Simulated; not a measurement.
# B2Rh2Sr3, PBE: a self-consistent calculation at fixed positions

Program: an electronic-structure code (development build), plane waves with its own PAW datasets. The cell is a known structure type with other elements put in, then strained and with its atoms displaced. It was generated, and needn't be a real material.

## Input

Lengths are in Å, energies in eV and positions fractional. Keys for the starting density, mixing and convergence are left out.

```yaml
crystal:
  lattice:
    - [-0.007606, -0.004607, 4.661612]
    - [3.923486, -0.002686, -0.006416]
    - [1.959279, 9.192641, -2.34308]
  atoms:
    - { symbol: B, position: [0.367191, 0.647037, 0.723791] }
    - { symbol: B, position: [0.632784, 0.356079, 0.290509] }
    - { symbol: Rh, position: [0.420403, 0.082141, 0.863932] }
    - { symbol: Rh, position: [0.57492, 0.926859, 0.133801] }
    - { symbol: Sr, position: [0.007744, 0.497793, 0.003615] }
    - { symbol: Sr, position: [0.195093, 0.81955, 0.367868] }
    - { symbol: Sr, position: [0.813375, 0.191092, 0.633138] }
kpoints:
  mp_grid: { grid: [4, 5, 2], shift: [0.0, 0.0, 0.5] }
magnetization:
  spin_polarized: false
scf:
  occupations: { method: fermi_dirac }
  lower_state_search: "off"
hamiltonian:
  pseudopotentials: { kind: paw }
  xc: pbe
basis:
  ecutwfc: 420
```

## Result

- Free energy: -23749.5019 eV per cell, -3392.7860 eV per atom (its zero depends on the PAW datasets)
- Energy extrapolated to zero smearing: -23749.4159 eV per cell
- Valence electrons: 70
- k-points at the start of the run: 20
- Spin: not polarised

Electrons near each atom are the smooth valence density's integral over a sphere (radii in Å: B 1.15, Rh 1.40, Sr 1.40). The spheres may overlap, only waves up to 11 Å⁻¹ are summed, and the values aren't ionic charges.

| Atom | Electrons |
|---|---|
| B 1 | 2.34 |
| B 2 | 2.30 |
| Rh 3 | 16.21 |
| Rh 4 | 16.17 |
| Sr 5 | 8.05 |
| Sr 6 | 8.06 |
| Sr 7 | 8.05 |

Long-wave Fourier components of the smooth valence density, as its integral over the cell times exp(-iG·r), in electrons:

| h k l | d, Å | Re | Im |
|---|---|---|---|
| 0 0 1 | 9.192 | 17.1 | 0.03 |
| 0 0 2 | 4.596 | -2.06 | 0.02 |
| 1 0 -1 | 4.521 | -15.6 | -0.64 |
| 1 0 0 | 4.516 | -15.7 | -0.82 |
| 0 1 0 | 3.838 | 18.9 | -0.86 |
| 0 1 1 | 3.836 | 20.4 | -0.49 |
| 1 0 -2 | 3.714 | -10.7 | 0.50 |
| 1 0 1 | 3.707 | -7.59 | -0.34 |
| 0 1 -1 | 3.306 | -6.75 | 0.02 |
| 0 1 2 | 3.302 | -4.04 | 0.16 |
| 0 0 3 | 3.064 | -3.96 | -1.04 |
| 1 -1 -1 | 3.007 | -13.9 | -0.33 |
| 1 1 0 | 2.997 | -14.1 | -0.12 |
| 1 0 -3 | 2.890 | 22.0 | -0.07 |

This state isn't known to be the ground state.
